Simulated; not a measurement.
# HoSi2Pt2, a composed functional: a self-consistent calculation at fixed positions

Program: an electronic-structure code (development build), plane waves with its own PAW datasets. The cell is strained, with displaced atoms. It was generated, and needn't be a real material.

## Input

Lengths are in Å, energies in eV and positions fractional. Keys for the starting density, mixing and convergence are left out.

```yaml
crystal:
  lattice:
    - [0.027793, 4.311744, 0.06178]
    - [4.272424, 0.027793, -0.012718]
    - [2.165182, 2.096543, -4.878067]
  atoms:
    - { symbol: Ho, position: [0.877685, 0.950749, 0.042301] }
    - { symbol: Si, position: [0.418043, 0.348498, 0.182659] }
    - { symbol: Si, position: [0.588554, 0.579816, 0.708293] }
    - { symbol: Pt, position: [0.780574, 0.363746, 0.392806] }
    - { symbol: Pt, position: [0.274759, 0.720524, 0.492658] }
kpoints:
  mp_grid: { grid: [5, 5, 4], shift: [0.0, 0.5, 0.0] }
magnetization:
  spin_polarized: false
scf:
  occupations: { method: fermi_dirac }
  lower_state_search: "off"
hamiltonian:
  pseudopotentials: { kind: paw }
  xc: { exchange: { slater: 0.29, pbe: 0.71 }, correlation: pbe }
basis:
  ecutwfc: 420
```

## Result

- Free energy: -37312.5524 eV per cell, -7462.5105 eV per atom (its zero depends on the PAW datasets)
- Energy extrapolated to zero smearing: -37312.2010 eV per cell
- Valence electrons: 65
- k-points at the start of the run: 51
- Spin: not polarised

Electrons near each atom are the smooth valence density's integral over a sphere (radii in Å: Ho 1.40, Si 1.40, Pt 1.40). The spheres may overlap, only waves up to 11 Å⁻¹ are summed, and the values aren't ionic charges.

| Atom | Electrons |
|---|---|
| Ho 1 | 19.19 |
| Si 2 | 3.81 |
| Si 3 | 4.28 |
| Pt 4 | 17.42 |
| Pt 5 | 17.32 |

Long-wave Fourier components of the smooth valence density, as its integral over the cell times exp(-iG·r), in electrons:

| h k l | d, Å | Re | Im |
|---|---|---|---|
| 0 0 1 | 4.901 | -9.09 | -14.3 |
| 1 0 0 | 3.989 | 8.55 | 11.1 |
| 0 1 1 | 3.925 | 17.1 | -0.48 |
| 0 1 0 | 3.907 | 1.16 | 7.22 |
| 1 0 1 | 3.904 | 19.5 | 8.42 |
| 1 1 1 | 3.054 | -10.4 | 13.0 |
| 1 -1 0 | 3.014 | -5.49 | 3.70 |
| 1 0 -1 | 2.641 | 1.44 | 13.6 |
| 1 1 0 | 2.611 | 21.3 | 3.67 |
| 0 1 2 | 2.603 | 15.3 | -0.67 |
| 1 -1 -1 | 2.597 | 27.2 | 2.96 |
| 0 1 -1 | 2.587 | 21.2 | -1.02 |
| 1 1 2 | 2.573 | 27.7 | 11.1 |
| 1 0 2 | 2.568 | 3.33 | -2.09 |

This state isn't known to be the ground state.
